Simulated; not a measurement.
# Mg2Dy4Si4, RPBE: a self-consistent calculation at fixed positions

Program: an electronic-structure code (development build), plane waves with its own PAW datasets. The cell is a slab in vacuum. It was generated, and needn't be a real material.

## Input

Lengths are in Å, energies in eV and positions fractional. Keys for the starting density, mixing and convergence are left out.

```yaml
crystal:
  lattice:
    - [8.228577, 0.0, 0.0]
    - [1.830552, 8.26451, 0.0]
    - [0.0, 0.0, 19.32358756]
  atoms:
    - { symbol: Mg, position: [0.826364, 0.826554, 0.55594243], spin: 0.0 }
    - { symbol: Mg, position: [0.330801, 0.317899, 0.55354329], spin: 0.0 }
    - { symbol: Dy, position: [0.132994, 0.641338, 0.45717468], spin: 5.0 }
    - { symbol: Dy, position: [0.130972, 0.009782, 0.55393816], spin: 5.0 }
    - { symbol: Dy, position: [0.725587, 0.224521, 0.50492818], spin: 5.0 }
    - { symbol: Dy, position: [0.481815, 0.644725, 0.56012309], spin: 5.0 }
    - { symbol: Si, position: [0.36163, 0.850841, 0.43987691], spin: 0.0 }
    - { symbol: Si, position: [0.02991, 0.293025, 0.47867162], spin: 0.0 }
    - { symbol: Si, position: [0.487689, 0.992642, 0.51817164], spin: 0.0 }
    - { symbol: Si, position: [0.825256, 0.552209, 0.47816402], spin: 0.0 }
kpoints:
  mp_grid: { grid: [3, 2, 1], shift: [0.0, 0.5, 0.0] }
magnetization:
  spin_polarized: true
scf:
  occupations: { method: fermi_dirac }
hamiltonian:
  pseudopotentials: { kind: paw }
  xc: rpbe
efield:
  axis: 3
  dipole_correction: true
basis:
  ecutwfc: 420
```

## Result

- Free energy: -48871.7302 eV per cell, -4887.1730 eV per atom (its zero depends on the PAW datasets)
- Energy extrapolated to zero smearing: -48871.3709 eV per cell
- Valence electrons: 116
- k-points at the start of the run: 3
- Spin: collinear
- Total spin moment of the cell: about 19.2 μB

Electrons near each atom are the smooth valence density's integral over a sphere (radii in Å: Mg 1.40, Dy 1.40, Si 1.40). The spheres may overlap, only waves up to 11 Å⁻¹ are summed, and the values aren't ionic charges. The spin moments are the program's own, from other spheres that don't overlap.

| Atom | Electrons | Spin moment, μB |
|---|---|---|
| Mg 1 | 8.85 | 0.01 |
| Mg 2 | 8.85 | 0.00 |
| Dy 3 | 17.79 | 4.57 |
| Dy 4 | 17.82 | 4.58 |
| Dy 5 | 17.78 | 4.52 |
| Dy 6 | 17.77 | 4.57 |
| Si 7 | 3.18 | 0.02 |
| Si 8 | 3.22 | 0.00 |
| Si 9 | 3.25 | 0.01 |
| Si 10 | 3.15 | 0.00 |

Long-wave Fourier components of the smooth valence density, as its integral over the cell times exp(-iG·r), in electrons:

| h k l | d, Å | Re | Im |
|---|---|---|---|
| 0 0 1 | 19.324 | -109 | 13.7 |
| 0 0 2 | 9.662 | 91.3 | -24.7 |
| 0 1 0 | 8.264 | 0.21 | 10.0 |
| 1 0 0 | 8.034 | 2.83 | -11.4 |
| 0 1 1 | 7.599 | -0.08 | -2.90 |
| 0 1 -1 | 7.599 | -0.23 | -13.6 |
| 1 0 1 | 7.418 | -2.79 | 3.77 |
| 1 0 -1 | 7.418 | -3.36 | 15.8 |
| 1 1 0 | 6.507 | 26.1 | 2.68 |
| 0 0 3 | 6.441 | -66.2 | 31.2 |
| 0 1 2 | 6.280 | -0.32 | -6.62 |
| 0 1 -2 | 6.280 | 0.41 | 13.6 |
| 1 0 2 | 6.177 | 3.20 | 5.65 |
| 1 0 -2 | 6.177 | 4.10 | -16.4 |

This state isn't known to be the ground state. An open f shell has many self-consistent states, and a run often ends in a higher one.
